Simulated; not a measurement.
# PrRh, LDA with spin-orbit coupling: a self-consistent calculation at fixed positions

Program: an electronic-structure code (development build), plane waves with its own PAW datasets. The cell is a crystal's, with a point defect. It was generated, and needn't be a real material.

## Input

Lengths are in Å, energies in eV and positions fractional. Keys for the starting density, mixing and convergence are left out.

```yaml
crystal:
  lattice:
    - [-0.050889, 3.275936, 3.34686]
    - [3.304495, -0.080849, 3.37682]
    - [3.223053, 3.224454, 0.000592]
  atoms:
    - { symbol: Pr, position: [0.527736, 0.512962, 0.481031], spin: 2, spin_axis: [0.70695, 0.70726, 0.00013] }
    - { symbol: Rh, position: [0.264804, 0.229115, 0.24791], spin: -1, spin_axis: [0.70695, 0.70726, 0.00013] }
kpoints:
  mp_grid: { grid: [5, 5, 5], shift: [0.5, 0.5, 0.0] }
magnetization:
  noncollinear: true
  spin_orbit: true
scf:
  occupations: { method: cold, width: 0.0216 }
hamiltonian:
  pseudopotentials: { kind: paw_fr }
  xc: lda
basis:
  ecutwfc: 420
```

## Result

- Free energy: -13037.5383 eV per cell, -6518.7692 eV per atom (its zero depends on the PAW datasets)
- Energy extrapolated to zero smearing: -13037.5383 eV per cell
- Valence electrons: 30
- k-points at the start of the run: 125
- Spin: spinor wavefunctions
- Total spin moment of the cell: about (1.3, 0.5, 1.2) μB

Electrons near each atom are the smooth valence density's integral over a sphere (radii in Å: Pr 1.40, Rh 1.40). The spheres may overlap, only waves up to 11 Å⁻¹ are summed, and the values aren't ionic charges. The spin moments are the program's own, under a smooth weight round each atom that overlaps its neighbours', so an atom can show some of a neighbour's spin and they needn't add up to the total.

| Atom | Electrons | Spin moment (x, y, z), μB |
|---|---|---|
| Pr 1 | 10.44 | 1.27, 0.51, 1.18 |
| Rh 2 | 16.19 | -0.11, -0.04, -0.10 |

Long-wave Fourier components of the smooth valence density, as its integral over the cell times exp(-iG·r), in electrons:

| h k l | d, Å | Re | Im |
|---|---|---|---|
| 0 1 0 | 3.900 | -5.83 | -12.2 |
| 1 0 0 | 3.854 | -8.55 | -11.5 |
| 1 1 1 | 3.774 | -7.90 | 13.7 |
| 0 0 1 | 3.773 | -7.09 | -13.6 |
| 1 1 0 | 3.361 | -5.41 | -2.09 |
| 1 0 1 | 3.288 | -5.15 | 0.57 |
| 0 1 1 | 3.287 | -5.05 | -1.42 |
| 1 -1 0 | 2.373 | 12.0 | -2.22 |
| 0 1 -1 | 2.361 | 12.0 | 0.21 |
| 1 2 1 | 2.361 | 12.0 | 0.69 |
| 2 1 1 | 2.341 | 11.9 | -1.50 |
| 1 0 -1 | 2.340 | 11.8 | -1.96 |
| 1 1 2 | 2.280 | 11.6 | 0.46 |
| 1 2 0 | 2.036 | -3.62 | 7.59 |

This state isn't known to be the ground state. An open f shell has many self-consistent states, and a run often ends in a higher one.
